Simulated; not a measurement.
# Rb2TeCl6, a composed functional: a self-consistent calculation at fixed positions

Program: an electronic-structure code (development build), plane waves with its own PAW datasets. The cell is a known structure type with other elements put in, then strained and with its atoms displaced. It was generated, and needn't be a real material.

## Input

Lengths are in Å, energies in eV and positions fractional. Keys for the starting density, mixing and convergence are left out.

```yaml
crystal:
  lattice:
    - [0.031935, 5.010502, 5.046188]
    - [5.045542, 0.032223, 5.0459]
    - [5.067929, 5.032602, 0.009835]
  atoms:
    - { symbol: Rb, position: [0.229424, 0.263562, 0.253795] }
    - { symbol: Rb, position: [0.784792, 0.727379, 0.735466] }
    - { symbol: Te, position: [0.983367, 0.010649, 0.007596] }
    - { symbol: Cl, position: [0.737635, 0.243621, 0.261088] }
    - { symbol: Cl, position: [0.21452, 0.737814, 0.272977] }
    - { symbol: Cl, position: [0.212651, 0.754333, 0.794571] }
    - { symbol: Cl, position: [0.773437, 0.22589, 0.757332] }
    - { symbol: Cl, position: [0.248765, 0.245515, 0.766888] }
    - { symbol: Cl, position: [0.725612, 0.761395, 0.239003] }
kpoints:
  mp_grid: { grid: [3, 3, 3], shift: [0.0, 0.5, 0.0] }
magnetization:
  spin_polarized: false
scf:
  occupations: { method: fermi_dirac }
  lower_state_search: "off"
hamiltonian:
  pseudopotentials: { kind: paw }
  xc: { exchange: r2scan, correlation: pbesol }
basis:
  ecutwfc: 500
```

## Result

- Free energy: -20105.5354 eV per cell, -2233.9484 eV per atom (its zero depends on the PAW datasets)
- Energy extrapolated to zero smearing: -20105.5354 eV per cell
- Valence electrons: 76
- k-points at the start of the run: 14
- Spin: not polarised

Electrons near each atom are the smooth valence density's integral over a sphere (radii in Å: Rb 1.40, Te 1.40, Cl 1.28). The spheres may overlap, only waves up to 11 Å⁻¹ are summed, and the values aren't ionic charges.

| Atom | Electrons |
|---|---|
| Rb 1 | 7.45 |
| Rb 2 | 7.46 |
| Te 3 | 14.05 |
| Cl 4 | 6.28 |
| Cl 5 | 6.28 |
| Cl 6 | 6.32 |
| Cl 7 | 6.34 |
| Cl 8 | 6.25 |
| Cl 9 | 6.24 |

Long-wave Fourier components of the smooth valence density, as the integral over the cell of the density times exp(-iG·r), in electrons:

| h k l | d, Å | Re | Im |
|---|---|---|---|
| 1 1 1 | 5.835 | 13.8 | -0.21 |
| 0 0 1 | 5.820 | 14.1 | -0.96 |
| 1 0 0 | 5.786 | 17.8 | 1.40 |
| 0 1 0 | 5.786 | 13.0 | -0.80 |
| 1 1 0 | 5.041 | 10.2 | 3.50 |
| 0 1 1 | 5.040 | 11.0 | -0.64 |
| 1 0 1 | 5.005 | 10.7 | 1.95 |
| 1 1 2 | 3.571 | 11.9 | 2.02 |
| 1 2 1 | 3.568 | 11.6 | 1.00 |
| 1 0 -1 | 3.561 | 11.7 | -1.70 |
| 2 1 1 | 3.555 | 12.1 | 0.11 |
| 0 1 -1 | 3.548 | 11.8 | -0.49 |
| 1 -1 0 | 3.533 | 11.4 | 1.30 |
| 1 2 2 | 3.049 | 5.42 | -1.01 |

This state isn't known to be the ground state.
